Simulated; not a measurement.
# Cs4F8O2Te2, RPBE: a self-consistent calculation at fixed positions

Program: an electronic-structure code (development build), plane waves with its own PAW datasets. The cell is strained, with displaced atoms. It was generated, and needn't be a real material.

## Input

Lengths are in Å, energies in eV and positions fractional. Keys for the starting density, mixing and convergence are left out.

```yaml
crystal:
  lattice:
    - [6.642666, -0.050753, -0.004669]
    - [3.376826, -7.507595, 0.062632]
    - [0.005001, 0.063642, -7.092632]
  atoms:
    - { symbol: Cs, position: [0.575549, 0.870446, 0.758514] }
    - { symbol: Cs, position: [0.425352, 0.130142, 0.251289] }
    - { symbol: F, position: [0.113668, 0.218515, 0.941348] }
    - { symbol: F, position: [0.940921, 0.748336, 0.449427] }
    - { symbol: F, position: [0.316483, 0.780328, 0.043697] }
    - { symbol: F, position: [0.641641, 0.220858, 0.557304] }
    - { symbol: F, position: [0.889337, 0.791967, 0.040025] }
    - { symbol: F, position: [0.107674, 0.238414, 0.56442] }
    - { symbol: F, position: [0.652995, 0.211165, 0.929376] }
    - { symbol: F, position: [0.342052, 0.785263, 0.446358] }
    - { symbol: Cs, position: [0.274842, 0.499834, 0.761689] }
    - { symbol: Cs, position: [0.765271, 0.494939, 0.260757] }
    - { symbol: O, position: [0.783098, 0.443881, 0.747278] }
    - { symbol: O, position: [0.192176, 0.584649, 0.251493] }
    - { symbol: Te, position: [0.905532, 0.176564, 0.736705] }
    - { symbol: Te, position: [0.119482, 0.786259, 0.201626] }
kpoints:
  mp_grid: { grid: [3, 3, 3], shift: [0.0, 0.0, 0.5] }
magnetization:
  spin_polarized: false
scf:
  occupations: { method: fermi_dirac }
  lower_state_search: "off"
hamiltonian:
  pseudopotentials: { kind: paw }
  xc: rpbe
basis:
  ecutwfc: 420
```

## Result

- Free energy: -44324.4489 eV per cell, -2770.2781 eV per atom (its zero depends on the PAW datasets)
- Energy extrapolated to zero smearing: -44324.4489 eV per cell
- Valence electrons: 136
- k-points at the start of the run: 14
- Spin: not polarised

Electrons near each atom are the smooth valence density's integral over a sphere (radii in Å: Cs 1.40, F 0.96, O 0.95, Te 1.40). The spheres may overlap, only waves up to 11 Å⁻¹ are summed, and the values aren't ionic charges.

| Atom | Electrons |
|---|---|
| Cs 1 | 6.73 |
| Cs 2 | 6.72 |
| F 3 | 6.70 |
| F 4 | 6.71 |
| F 5 | 6.92 |
| F 6 | 6.71 |
| F 7 | 6.80 |
| F 8 | 6.72 |
| F 9 | 6.71 |
| F 10 | 6.69 |
| Cs 11 | 6.72 |
| Cs 12 | 6.71 |
| O 13 | 5.57 |
| O 14 | 6.08 |
| Te 15 | 14.18 |
| Te 16 | 16.27 |

Long-wave Fourier components of the smooth valence density, as its integral over the cell times exp(-iG·r), in electrons:

| h k l | d, Å | Re | Im |
|---|---|---|---|
| 0 1 0 | 7.481 | 3.44 | 1.81 |
| 0 0 1 | 7.092 | 3.08 | 3.14 |
| 1 1 0 | 6.105 | 19.2 | 3.34 |
| 1 0 0 | 6.037 | 19.3 | -4.16 |
| 0 1 -1 | 5.193 | -33.1 | 2.05 |
| 0 1 1 | 5.102 | 39.5 | 7.67 |
| 1 1 -1 | 4.640 | -14.5 | 2.37 |
| 1 0 1 | 4.617 | -20.1 | -3.77 |
| 1 1 1 | 4.614 | 19.9 | 4.49 |
| 1 0 -1 | 4.578 | 23.4 | -1.28 |
| 1 2 0 | 4.017 | -17.2 | 3.34 |
| 1 -1 0 | 3.959 | -22.8 | -2.60 |
| 0 2 0 | 3.740 | -46.1 | -5.01 |
| 0 0 2 | 3.546 | -8.34 | -4.38 |

This state isn't known to be the ground state.
